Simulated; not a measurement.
# Se2Be2, r2SCAN: a self-consistent calculation at fixed positions

Program: an electronic-structure code (development build), plane waves with its own PAW datasets. The cell is a crystal's, with a point defect. It was generated, and needn't be a real material.

## Input

Lengths are in Å, energies in eV and positions fractional. Keys for the starting density, mixing and convergence are left out.

```yaml
crystal:
  lattice:
    - [-2.394431, 4.92297, 2.393371]
    - [2.440785, -0.037539, 2.514803]
    - [2.440208, 2.502854, -0.036962]
  atoms:
    - { symbol: Se, position: [0.007854, 0.011272, 0.982319] }
    - { symbol: Be, position: [0.494143, 0.510521, 0.991163] }
    - { symbol: Se, position: [0.121537, 0.359232, 0.262192] }
    - { symbol: Be, position: [0.630975, 0.891703, 0.256973] }
kpoints:
  mp_grid: { grid: [3, 6, 6], shift: [0.0, 0.0, 0.0] }
magnetization:
  spin_polarized: false
scf:
  occupations: { method: fermi_dirac }
  lower_state_search: "off"
hamiltonian:
  pseudopotentials: { kind: paw }
  xc: r2scan
basis:
  ecutwfc: 500
```

## Result

- Free energy: -11135.3323 eV per cell, -2783.8331 eV per atom (its zero depends on the PAW datasets)
- Energy extrapolated to zero smearing: -11135.2993 eV per cell
- Valence electrons: 36
- k-points at the start of the run: 56
- Spin: not polarised

Electrons near each atom are the smooth valence density's integral over a sphere (radii in Å: Se 1.40, Be 1.31). The spheres may overlap, only waves up to 11 Å⁻¹ are summed, and the values aren't ionic charges.

| Atom | Electrons |
|---|---|
| Se 1 | 16.08 |
| Be 2 | 1.98 |
| Se 3 | 16.09 |
| Be 4 | 1.95 |

Long-wave Fourier components of the smooth valence density, as its integral over the cell times exp(-iG·r), in electrons:

| h k l | d, Å | Re | Im |
|---|---|---|---|
| 1 0 0 | 5.603 | 21.7 | -9.38 |
| 0 1 0 | 3.046 | 3.86 | -8.87 |
| 1 0 1 | 3.035 | 2.63 | -6.30 |
| 0 1 1 | 2.949 | 2.75 | 7.42 |
| 1 -1 0 | 2.893 | 11.9 | 11.3 |
| 0 0 1 | 2.892 | 10.1 | -9.80 |
| 1 1 1 | 2.837 | 10.5 | 10.8 |
| 2 0 0 | 2.802 | 11.2 | -11.8 |
| 1 1 0 | 2.501 | 0.00 | -2.38 |
| 2 0 1 | 2.490 | 0.01 | 0.48 |
| 1 -1 -1 | 2.429 | -0.03 | -0.88 |
| 1 0 -1 | 2.269 | 14.1 | 5.33 |
| 2 -1 0 | 2.265 | 15.1 | 5.50 |
| 2 1 1 | 2.252 | 14.3 | 6.00 |

This state isn't known to be the ground state.
